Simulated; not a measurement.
# O6Ag2, r2SCAN: a self-consistent calculation at fixed positions

Program: an electronic-structure code (development build), plane waves with its own PAW datasets. The cell is a known structure type with other elements put in, then strained and with its atoms displaced. It was generated, and needn't be a real material.

## Input

Lengths are in Å, energies in eV and positions fractional. Keys for the starting density, mixing and convergence are left out.

```yaml
crystal:
  lattice:
    - [-2.73794, 2.924925, 2.932864]
    - [2.740453, -2.927114, 2.937394]
    - [2.737973, 2.927146, -2.935047]
  atoms:
    - { symbol: O, position: [0.986608, 0.977186, 0.971384] }
    - { symbol: O, position: [0.498584, 0.530523, 0.986028] }
    - { symbol: O, position: [0.104514, 0.148684, 0.242077] }
    - { symbol: O, position: [0.870345, 0.847704, 0.706726] }
    - { symbol: O, position: [0.397477, 0.681641, 0.059458] }
    - { symbol: O, position: [0.640581, 0.357191, 0.971851] }
    - { symbol: Ag, position: [0.726778, 0.234758, 0.497562] }
    - { symbol: Ag, position: [0.237915, 0.742187, 0.493779] }
kpoints:
  mp_grid: { grid: [4, 5, 5], shift: [0.0, 0.5, 0.0] }
magnetization:
  spin_polarized: false
scf:
  occupations: { method: cold, width: 0.1138 }
  lower_state_search: "off"
hamiltonian:
  pseudopotentials: { kind: paw }
  xc: r2scan
basis:
  ecutwfc: 500
```

## Result

- Free energy: -18585.8119 eV per cell, -2323.2265 eV per atom (its zero depends on the PAW datasets)
- Energy extrapolated to zero smearing: -18585.8121 eV per cell
- Valence electrons: 74
- k-points at the start of the run: 51
- Spin: not polarised

Electrons near each atom are the smooth valence density's integral over a sphere (radii in Å: O 0.95, Ag 1.40). The spheres may overlap, only waves up to 11 Å⁻¹ are summed, and the values aren't ionic charges.

| Atom | Electrons |
|---|---|
| O 1 | 7.60 |
| O 2 | 7.21 |
| O 3 | 6.50 |
| O 4 | 6.65 |
| O 5 | 6.77 |
| O 6 | 5.91 |
| Ag 7 | 17.97 |
| Ag 8 | 17.95 |

Long-wave Fourier components of the smooth valence density, as its integral over the cell times exp(-iG·r), in electrons:

| h k l | d, Å | Re | Im |
|---|---|---|---|
| 0 1 -1 | 4.146 | -0.98 | 0.27 |
| 1 0 0 | 4.143 | -0.94 | 1.69 |
| 0 1 0 | 4.007 | 1.27 | 2.34 |
| 1 0 -1 | 4.003 | 2.06 | -0.22 |
| 0 0 1 | 3.999 | -12.1 | -0.66 |
| 1 -1 0 | 3.999 | -13.0 | 0.10 |
| 1 1 -1 | 2.935 | 0.34 | -6.58 |
| 1 -1 1 | 2.926 | 33.9 | 3.43 |
| 1 -1 -1 | 2.739 | 24.7 | -0.63 |
| 0 2 -1 | 2.368 | 32.5 | 0.46 |
| 1 1 0 | 2.366 | 32.9 | 2.27 |
| 1 1 -2 | 2.366 | 33.0 | 0.83 |
| 2 0 -1 | 2.365 | 32.4 | 3.86 |
| 1 -2 1 | 2.364 | 12.8 | -0.40 |

This state isn't known to be the ground state.
